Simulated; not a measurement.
# Ga12Co4, a composed functional: a self-consistent calculation at fixed positions

Program: an electronic-structure code (development build), plane waves with its own PAW datasets. The cell is a known structure type with other elements put in, then strained and with its atoms displaced. It was generated, and needn't be a real material.

## Input

Lengths are in Å, energies in eV and positions fractional. Keys for the starting density, mixing and convergence are left out.

```yaml
crystal:
  lattice:
    - [6.031273, -0.137691, -0.077323]
    - [-0.137691, 6.41695, 0.114307]
    - [-0.080323, 0.118742, 6.467236]
  atoms:
    - { symbol: Ga, position: [0.149698, 0.339492, 0.983733] }
    - { symbol: Ga, position: [0.375471, 0.850066, 0.018497] }
    - { symbol: Ga, position: [0.830371, 0.632508, 0.00021] }
    - { symbol: Ga, position: [0.640794, 0.152465, 0.003603] }
    - { symbol: Ga, position: [0.336871, 0.847803, 0.499605] }
    - { symbol: Ga, position: [0.160531, 0.313231, 0.50099] }
    - { symbol: Ga, position: [0.64593, 0.158446, 0.481495] }
    - { symbol: Ga, position: [0.850471, 0.659195, 0.512582] }
    - { symbol: Ga, position: [0.988967, 0.999235, 0.228526] }
    - { symbol: Ga, position: [0.019742, 0.999472, 0.733649] }
    - { symbol: Ga, position: [0.493525, 0.502268, 0.7165] }
    - { symbol: Ga, position: [0.505633, 0.496468, 0.266609] }
    - { symbol: Co, position: [0.335042, 0.150071, 0.235104] }
    - { symbol: Co, position: [0.173089, 0.649387, 0.761409] }
    - { symbol: Co, position: [0.670533, 0.849138, 0.246962] }
    - { symbol: Co, position: [0.857984, 0.343235, 0.750499] }
kpoints:
  mp_grid: { grid: [3, 3, 3], shift: [0.5, 0.5, 0.0] }
magnetization:
  spin_polarized: false
scf:
  occupations: { method: gaussian, width: 0.0139 }
  lower_state_search: "off"
hamiltonian:
  pseudopotentials: { kind: paw }
  xc: { exchange: slater, correlation: lyp }
basis:
  ecutwfc: 420
```

## Result

- Free energy: -64212.3567 eV per cell, -4013.2723 eV per atom (its zero depends on the PAW datasets)
- Energy extrapolated to zero smearing: -64212.3561 eV per cell
- Valence electrons: 224
- k-points at the start of the run: 14
- Spin: not polarised

Electrons near each atom are the smooth valence density's integral over a sphere (radii in Å: Ga 1.40, Co 1.39). The spheres may overlap, only waves up to 11 Å⁻¹ are summed, and the values aren't ionic charges.

| Atom | Electrons |
|---|---|
| Ga 1 | 12.24 |
| Ga 2 | 12.22 |
| Ga 3 | 12.05 |
| Ga 4 | 12.22 |
| Ga 5 | 12.17 |
| Ga 6 | 12.13 |
| Ga 7 | 12.11 |
| Ga 8 | 12.14 |
| Ga 9 | 12.43 |
| Ga 10 | 12.11 |
| Ga 11 | 12.24 |
| Ga 12 | 12.11 |
| Co 13 | 17.26 |
| Co 14 | 17.13 |
| Co 15 | 17.34 |
| Co 16 | 17.12 |

Long-wave Fourier components of the smooth valence density, as its integral over the cell times exp(-iG·r), in electrons:

| h k l | d, Å | Re | Im |
|---|---|---|---|
| 0 0 1 | 6.463 | -0.34 | -0.96 |
| 0 1 0 | 6.409 | 2.22 | -2.94 |
| 1 0 0 | 6.026 | -1.66 | -1.69 |
| 0 1 1 | 4.633 | 1.74 | -37.2 |
| 1 -1 0 | 4.489 | 0.58 | 0.56 |
| 0 1 -1 | 4.472 | 1.31 | 36.3 |
| 1 0 -1 | 4.461 | -4.76 | -32.6 |
| 1 0 1 | 4.355 | 5.77 | 34.6 |
| 1 1 0 | 4.298 | -5.53 | -4.98 |
| 1 -1 -1 | 3.763 | -2.63 | 39.0 |
| 1 -1 1 | 3.615 | -8.44 | -33.2 |
| 1 1 1 | 3.589 | -3.87 | 33.5 |
| 1 1 -1 | 3.568 | -9.68 | -36.1 |
| 0 0 2 | 3.231 | -13.7 | -7.45 |

This state isn't known to be the ground state.
